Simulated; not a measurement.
# Cu2ZnSnS4, r2SCAN: a self-consistent calculation at fixed positions

Program: an electronic-structure code (development build), plane waves with its own PAW datasets. The cell is strained, with displaced atoms. It was generated, and needn't be a real material.

## Input

Lengths are in Å, energies in eV and positions fractional. Keys for the starting density, mixing and convergence are left out.

```yaml
crystal:
  lattice:
    - [-0.020538, 5.374684, 0.117462]
    - [5.368241, -0.020538, 0.151534]
    - [2.52258, 2.559814, -5.405797]
  atoms:
    - { symbol: Cu, position: [0.983841, 0.008503, 0.012349] }
    - { symbol: Cu, position: [0.757198, 0.26502, 0.485005] }
    - { symbol: Zn, position: [0.276801, 0.758513, 0.497193] }
    - { symbol: Sn, position: [0.507333, 0.490698, 0.013607] }
    - { symbol: S, position: [0.351061, 0.869144, 0.736357] }
    - { symbol: S, position: [0.151339, 0.102211, 0.258994] }
    - { symbol: S, position: [0.869182, 0.389349, 0.745167] }
    - { symbol: S, position: [0.612921, 0.613793, 0.294277] }
kpoints:
  mp_grid: { grid: [4, 4, 3], shift: [0.5, 0.0, 0.5] }
magnetization:
  spin_polarized: true
scf:
  occupations: { method: fermi_dirac }
hamiltonian:
  pseudopotentials: { kind: paw }
  xc: r2scan
basis:
  ecutwfc: 500
```

## Result

- Free energy: -26253.2797 eV per cell, -3281.6600 eV per atom (its zero depends on the PAW datasets)
- Energy extrapolated to zero smearing: -26253.2794 eV per cell
- Valence electrons: 88
- k-points at the start of the run: 24
- Spin: collinear, with every site's spin moment under 0.01 μB

Electrons near each atom are the smooth valence density's integral over a sphere (radii in Å: Cu 1.40, Zn 1.40, Sn 1.40, S 1.32). The spheres may overlap, only waves up to 11 Å⁻¹ are summed, and the values aren't ionic charges.

| Atom | Electrons |
|---|---|
| Cu 1 | 18.49 |
| Cu 2 | 18.66 |
| Zn 3 | 12.01 |
| Sn 4 | 12.40 |
| S 5 | 5.56 |
| S 6 | 5.51 |
| S 7 | 5.50 |
| S 8 | 5.62 |

Long-wave Fourier components of the smooth valence density, as its integral over the cell times exp(-iG·r), in electrons:

| h k l | d, Å | Re | Im |
|---|---|---|---|
| 0 0 1 | 5.530 | -1.21 | -3.92 |
| 0 1 0 | 4.934 | 4.87 | -7.63 |
| 1 0 0 | 4.916 | 4.67 | 8.08 |
| 1 0 1 | 4.751 | 9.00 | -4.40 |
| 0 1 1 | 4.723 | 5.94 | 3.33 |
| 1 -1 0 | 3.813 | -0.14 | -0.22 |
| 1 1 1 | 3.777 | 0.23 | 3.12 |
| 1 1 0 | 3.225 | 47.7 | -15.0 |
| 1 -1 1 | 3.152 | 45.7 | -10.2 |
| 1 -1 -1 | 3.126 | 45.7 | 12.6 |
| 0 1 -1 | 3.120 | 9.36 | 5.11 |
| 1 0 -1 | 3.103 | 6.81 | -4.85 |
| 1 1 2 | 3.022 | 46.0 | 6.55 |
| 1 0 2 | 2.980 | 2.58 | 7.18 |

This state isn't known to be the ground state.
